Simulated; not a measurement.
# Cu2As2O6, a composed functional: a self-consistent calculation at fixed positions

Program: an electronic-structure code (development build), plane waves with its own PAW datasets. The cell is a known structure type with other elements put in, at an estimated volume. It was generated, and needn't be a real material.

## Input

Lengths are in Å, energies in eV and positions fractional. Keys for the starting density, mixing and convergence are left out.

```yaml
crystal:
  lattice:
    - [5.26135789, 0.0, 0.0]
    - [-2.63067844, 4.55647584, 0.0]
    - [-2.63067844, 1.51882562, 5.74910621]
  atoms:
    - { symbol: Cu, position: [0.0, 0.0, 0.0] }
    - { symbol: Cu, position: [0.5, 0.5, 0.5] }
    - { symbol: As, position: [0.25, 0.75, 0.75] }
    - { symbol: As, position: [0.75, 0.25, 0.25] }
    - { symbol: O, position: [0.52427, 0.75, 0.75] }
    - { symbol: O, position: [0.25, 0.02427, 0.75] }
    - { symbol: O, position: [0.97573, 0.47573, 0.75] }
    - { symbol: O, position: [0.47573, 0.25, 0.25] }
    - { symbol: O, position: [0.75, 0.97573, 0.25] }
    - { symbol: O, position: [0.02427, 0.52427, 0.25] }
kpoints:
  mp_grid: { grid: [4, 4, 3], shift: [0.5, 0.5, 0.5] }
magnetization:
  spin_polarized: false
scf:
  occupations: { method: gaussian, width: 0.0191 }
  lower_state_search: "off"
hamiltonian:
  pseudopotentials: { kind: paw }
  xc: { exchange: pbe, correlation: pbe }
basis:
  ecutwfc: 420
```

## Result

- Free energy: -26348.8602 eV per cell, -2634.8860 eV per atom (its zero depends on the PAW datasets)
- Energy extrapolated to zero smearing: -26348.8602 eV per cell
- Valence electrons: 104
- k-points at the start of the run: 16
- Spin: not polarised

Electrons near each atom are the smooth valence density's integral over a sphere (radii in Å: Cu 1.40, As 1.40, O 0.95). The spheres may overlap, only waves up to 11 Å⁻¹ are summed, and the values aren't ionic charges.

| Atom | Electrons |
|---|---|
| Cu 1 | 18.01 |
| Cu 2 | 18.01 |
| As 3 | 19.52 |
| As 4 | 19.52 |
| O 5 | 6.11 |
| O 6 | 6.11 |
| O 7 | 6.11 |
| O 8 | 6.11 |
| O 9 | 6.11 |
| O 10 | 6.11 |

Long-wave Fourier components of the smooth valence density, as its integral over the cell times exp(-iG·r), in electrons:

| h k l | d, Å | Re | Im |
|---|---|---|---|
| 0 1 1 | 4.029 | 2.39 | 0.00 |
| 1 0 -1 | 4.029 | 2.39 | 0.00 |
| 1 -1 0 | 4.029 | 2.39 | 0.00 |
| 0 1 -1 | 3.132 | 56.4 | 0.00 |
| 1 0 1 | 3.132 | 56.4 | 0.00 |
| 1 -1 -2 | 3.132 | 56.4 | 0.00 |
| 0 0 2 | 2.875 | -17.1 | 0.00 |
| 1 1 0 | 2.631 | 35.0 | 0.00 |
| 1 -2 -1 | 2.631 | 35.0 | 0.00 |
| 2 -1 -1 | 2.631 | 35.0 | 0.00 |
| 1 -2 0 | 2.392 | 17.2 | 0.00 |
| 2 -1 0 | 2.392 | -17.2 | 0.00 |
| 1 1 1 | 2.392 | 17.2 | 0.00 |
| 1 1 -1 | 2.392 | -17.2 | 0.00 |

This state isn't known to be the ground state.
